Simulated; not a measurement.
# Sb2Ag6S6Se, r2SCAN: a self-consistent calculation at fixed positions

Program: an electronic-structure code (development build), plane waves with its own PAW datasets. The cell is a crystal's, with a point defect. It was generated, and needn't be a real material.

## Input

Lengths are in Å, energies in eV and positions fractional. Keys for the starting density, mixing and convergence are left out.

```yaml
crystal:
  lattice:
    - [5.867395, 3.363432, 3.112456]
    - [-5.912752, 3.411352, 3.146067]
    - [0.018821, -6.645947, 2.987936]
  atoms:
    - { symbol: Sb, position: [0.991463, 0.000241, 0.002885] }
    - { symbol: Sb, position: [0.498224, 0.502334, 0.504856] }
    - { symbol: Ag, position: [0.469085, 0.271529, 0.922572] }
    - { symbol: Ag, position: [0.89944, 0.467674, 0.268444] }
    - { symbol: Ag, position: [0.263582, 0.916952, 0.454409] }
    - { symbol: Ag, position: [0.411516, 0.770281, 0.955565] }
    - { symbol: Ag, position: [0.772667, 0.970223, 0.419523] }
    - { symbol: Ag, position: [0.963244, 0.422461, 0.775492] }
    - { symbol: S, position: [0.587914, 0.252943, 0.261575] }
    - { symbol: S, position: [0.252996, 0.571343, 0.251387] }
    - { symbol: S, position: [0.242201, 0.253537, 0.576895] }
    - { symbol: S, position: [0.756947, 0.734291, 0.088592] }
    - { symbol: S, position: [0.748753, 0.065019, 0.767951] }
    - { symbol: S, position: [0.099759, 0.76891, 0.753045] }
    - { symbol: Se, position: [0.633456, 0.767424, 0.766998] }
kpoints:
  mp_grid: { grid: [3, 3, 3], shift: [0.5, 0.5, 0.0] }
magnetization:
  spin_polarized: false
scf:
  occupations: { method: gaussian, width: 0.1212 }
  lower_state_search: "off"
hamiltonian:
  pseudopotentials: { kind: paw }
  xc: r2scan
basis:
  ecutwfc: 500
```

## Result

- Free energy: -69530.3109 eV per cell, -4635.3541 eV per atom (its zero depends on the PAW datasets)
- Energy extrapolated to zero smearing: -69530.2975 eV per cell
- Valence electrons: 196
- k-points at the start of the run: 14
- Spin: not polarised

Electrons near each atom are the smooth valence density's integral over a sphere (radii in Å: Sb 1.40, Ag 1.40, S 1.32, Se 1.40). The spheres may overlap, only waves up to 11 Å⁻¹ are summed, and the values aren't ionic charges.

| Atom | Electrons |
|---|---|
| Sb 1 | 12.98 |
| Sb 2 | 13.27 |
| Ag 3 | 17.92 |
| Ag 4 | 17.93 |
| Ag 5 | 17.89 |
| Ag 6 | 18.09 |
| Ag 7 | 17.90 |
| Ag 8 | 17.85 |
| S 9 | 5.28 |
| S 10 | 5.24 |
| S 11 | 5.23 |
| S 12 | 5.32 |
| S 13 | 5.52 |
| S 14 | 5.26 |
| Se 15 | 15.77 |

Long-wave Fourier components of the smooth valence density, as its integral over the cell times exp(-iG·r), in electrons:

| h k l | d, Å | Re | Im |
|---|---|---|---|
| 0 1 0 | 6.913 | 1.08 | 15.1 |
| 1 0 0 | 6.858 | -9.57 | 12.6 |
| 0 0 1 | 6.705 | 2.45 | 13.8 |
| 1 -1 0 | 5.890 | -5.52 | 8.10 |
| 0 1 -1 | 5.835 | 0.00 | -0.11 |
| 1 0 -1 | 5.795 | -7.05 | 11.9 |
| 1 1 -1 | 4.461 | -8.71 | 11.0 |
| 1 -1 1 | 4.428 | -14.3 | 8.18 |
| 1 -1 -1 | 4.422 | 12.1 | -7.21 |
| 1 1 0 | 4.243 | 1.20 | -12.5 |
| 0 1 1 | 4.189 | -7.00 | -2.44 |
| 1 0 1 | 4.180 | -1.04 | -11.9 |
| 1 -2 0 | 3.575 | 49.2 | 9.26 |
| 0 2 -1 | 3.573 | -37.6 | 26.0 |

This state isn't known to be the ground state.
